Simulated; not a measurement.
# Si8Li4Ca4, PBE: a self-consistent calculation at fixed positions

Program: an electronic-structure code (development build), plane waves with its own PAW datasets. The cell is a slab in vacuum. It was generated, and needn't be a real material.

## Input

Lengths are in Å, energies in eV and positions fractional. Keys for the starting density, mixing and convergence are left out.

```yaml
crystal:
  lattice:
    - [11.759629, 0.0, 0.0]
    - [1.260891, 8.941182, 0.0]
    - [0.0, 0.0, 10.764101]
  atoms:
    - { symbol: Si, position: [0.462964, 0.298179, 0.121429] }
    - { symbol: Si, position: [0.958452, 0.31611, 0.111857] }
    - { symbol: Si, position: [0.085926, 0.770106, 0.08497] }
    - { symbol: Si, position: [0.577243, 0.809228, 0.067749] }
    - { symbol: Li, position: [0.64823, 0.066387, 0.133145] }
    - { symbol: Li, position: [0.189802, 0.669826, 0.300469] }
    - { symbol: Li, position: [0.953945, 0.610239, 0.206434] }
    - { symbol: Li, position: [0.399393, 0.025006, 0.060317] }
    - { symbol: Si, position: [0.733086, 0.790689, 0.230917] }
    - { symbol: Si, position: [0.213754, 0.935935, 0.178609] }
    - { symbol: Si, position: [0.81874, 0.175015, 0.024088] }
    - { symbol: Si, position: [0.398054, 0.498409, 0.280638] }
    - { symbol: Ca, position: [0.200316, 0.266932, 0.250367] }
    - { symbol: Ca, position: [0.683995, 0.464746, 0.173127] }
    - { symbol: Ca, position: [0.368996, 0.650184, 0.02013] }
    - { symbol: Ca, position: [0.930686, 0.011147, 0.260995] }
kpoints:
  mp_grid: { grid: [2, 2, 1], shift: [0.0, 0.5, 0.0] }
magnetization:
  spin_polarized: false
scf:
  occupations: { method: fermi_dirac }
  lower_state_search: "off"
hamiltonian:
  pseudopotentials: { kind: paw }
  xc: pbe
basis:
  ecutwfc: 420
```

## Result

- Free energy: -13165.0813 eV per cell, -822.8176 eV per atom (its zero depends on the PAW datasets)
- Energy extrapolated to zero smearing: -13164.8859 eV per cell
- Valence electrons: 84
- k-points at the start of the run: 2
- Spin: not polarised

Electrons near each atom are the smooth valence density's integral over a sphere (radii in Å: Si 1.40, Li 1.40, Ca 1.40). The spheres may overlap, only waves up to 11 Å⁻¹ are summed, and the values aren't ionic charges.

| Atom | Electrons |
|---|---|
| Si 1 | 2.96 |
| Si 2 | 2.99 |
| Si 3 | 2.95 |
| Si 4 | 2.97 |
| Li 5 | 2.61 |
| Li 6 | 2.52 |
| Li 7 | 2.52 |
| Li 8 | 2.54 |
| Si 9 | 2.93 |
| Si 10 | 3.00 |
| Si 11 | 2.94 |
| Si 12 | 2.91 |
| Ca 13 | 8.30 |
| Ca 14 | 8.30 |
| Ca 15 | 8.32 |
| Ca 16 | 8.32 |

Long-wave Fourier components of the smooth valence density, as its integral over the cell times exp(-iG·r), in electrons:

| h k l | d, Å | Re | Im |
|---|---|---|---|
| 1 0 0 | 11.644 | -0.18 | -3.16 |
| 0 0 1 | 10.764 | 34.6 | -56.1 |
| 0 1 0 | 8.941 | -2.75 | 0.22 |
| 1 0 1 | 7.904 | -8.94 | -5.34 |
| 1 0 -1 | 7.904 | -7.76 | 6.50 |
| 1 1 0 | 7.625 | 13.5 | -1.87 |
| 0 1 1 | 6.878 | -6.55 | 4.77 |
| 0 1 -1 | 6.878 | 1.91 | 2.58 |
| 1 -1 0 | 6.657 | 8.80 | 7.39 |
| 1 1 1 | 6.222 | 8.69 | -9.56 |
| 1 1 -1 | 6.222 | 8.69 | -0.60 |
| 2 0 0 | 5.822 | -5.28 | 3.95 |
| 1 -1 1 | 5.662 | -6.98 | -9.79 |
| 1 -1 -1 | 5.662 | -6.88 | 16.6 |

This state isn't known to be the ground state.
